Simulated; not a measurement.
# Cl4Ag4Nb2, PBE: a self-consistent calculation at fixed positions

Program: an electronic-structure code (development build), plane waves with its own PAW datasets. The cell is a known structure type with other elements put in, at an estimated volume. It was generated, and needn't be a real material.

## Input

Lengths are in Å, energies in eV and positions fractional. Keys for the starting density, mixing and convergence are left out.

```yaml
crystal:
  lattice:
    - [6.148344, 0.0, 0.0]
    - [-3.069989, 5.536133, 0.0]
    - [-2.559522, 1.730783, 6.315056]
  atoms:
    - { symbol: Cl, position: [0.5747, 0.3522, 0.2157] }
    - { symbol: Cl, position: [0.4253, 0.6478, 0.7843] }
    - { symbol: Ag, position: [0.9165, 0.1049, 0.6679] }
    - { symbol: Ag, position: [0.0835, 0.8951, 0.3321] }
    - { symbol: Cl, position: [0.1603, 0.5113, 0.2164] }
    - { symbol: Cl, position: [0.8397, 0.4887, 0.7836] }
    - { symbol: Ag, position: [0.2673, 0.0465, 0.8542] }
    - { symbol: Ag, position: [0.7327, 0.9535, 0.1458] }
    - { symbol: Nb, position: [0.129, 0.2601, 0.9997] }
    - { symbol: Nb, position: [0.871, 0.7399, 0.0003] }
kpoints:
  mp_grid: { grid: [4, 4, 3], shift: [0.0, 0.0, 0.5] }
magnetization:
  spin_polarized: false
scf:
  occupations: { method: fermi_dirac }
  lower_state_search: "off"
hamiltonian:
  pseudopotentials: { kind: paw }
  xc: pbe
basis:
  ecutwfc: 420
```

## Result

- Free energy: -43781.6759 eV per cell, -4378.1676 eV per atom (its zero depends on the PAW datasets)
- Energy extrapolated to zero smearing: -43781.5959 eV per cell
- Valence electrons: 130
- k-points at the start of the run: 26
- Spin: not polarised

Electrons near each atom are the smooth valence density's integral over a sphere (radii in Å: Cl 1.28, Ag 1.40, Nb 1.40). The spheres may overlap, only waves up to 11 Å⁻¹ are summed, and the values aren't ionic charges.

| Atom | Electrons |
|---|---|
| Cl 1 | 6.28 |
| Cl 2 | 6.28 |
| Ag 3 | 18.47 |
| Ag 4 | 18.47 |
| Cl 5 | 6.28 |
| Cl 6 | 6.28 |
| Ag 7 | 18.49 |
| Ag 8 | 18.49 |
| Nb 9 | 11.63 |
| Nb 10 | 11.63 |

Long-wave Fourier components of the smooth valence density, as its integral over the cell times exp(-iG·r), in electrons:

| h k l | d, Å | Re | Im |
|---|---|---|---|
| 0 0 1 | 6.315 | 31.1 | 0.00 |
| 0 1 0 | 5.339 | 38.6 | 0.00 |
| 1 0 0 | 5.250 | 35.0 | 0.00 |
| 1 -1 -1 | 5.050 | 13.1 | 0.00 |
| 1 -1 0 | 4.830 | 27.0 | 0.00 |
| 0 1 1 | 4.742 | 18.4 | 0.00 |
| 1 0 -1 | 4.550 | -10.1 | 0.00 |
| 1 0 1 | 3.666 | 3.45 | 0.00 |
| 0 1 -1 | 3.631 | -13.6 | 0.00 |
| 1 -1 -2 | 3.416 | -40.1 | 0.00 |
| 1 -1 1 | 3.216 | 5.13 | 0.00 |
| 1 1 0 | 3.164 | 8.33 | 0.00 |
| 1 -2 -1 | 3.158 | 5.91 | 0.00 |
| 0 0 2 | 3.158 | -19.5 | 0.00 |

This state isn't known to be the ground state.
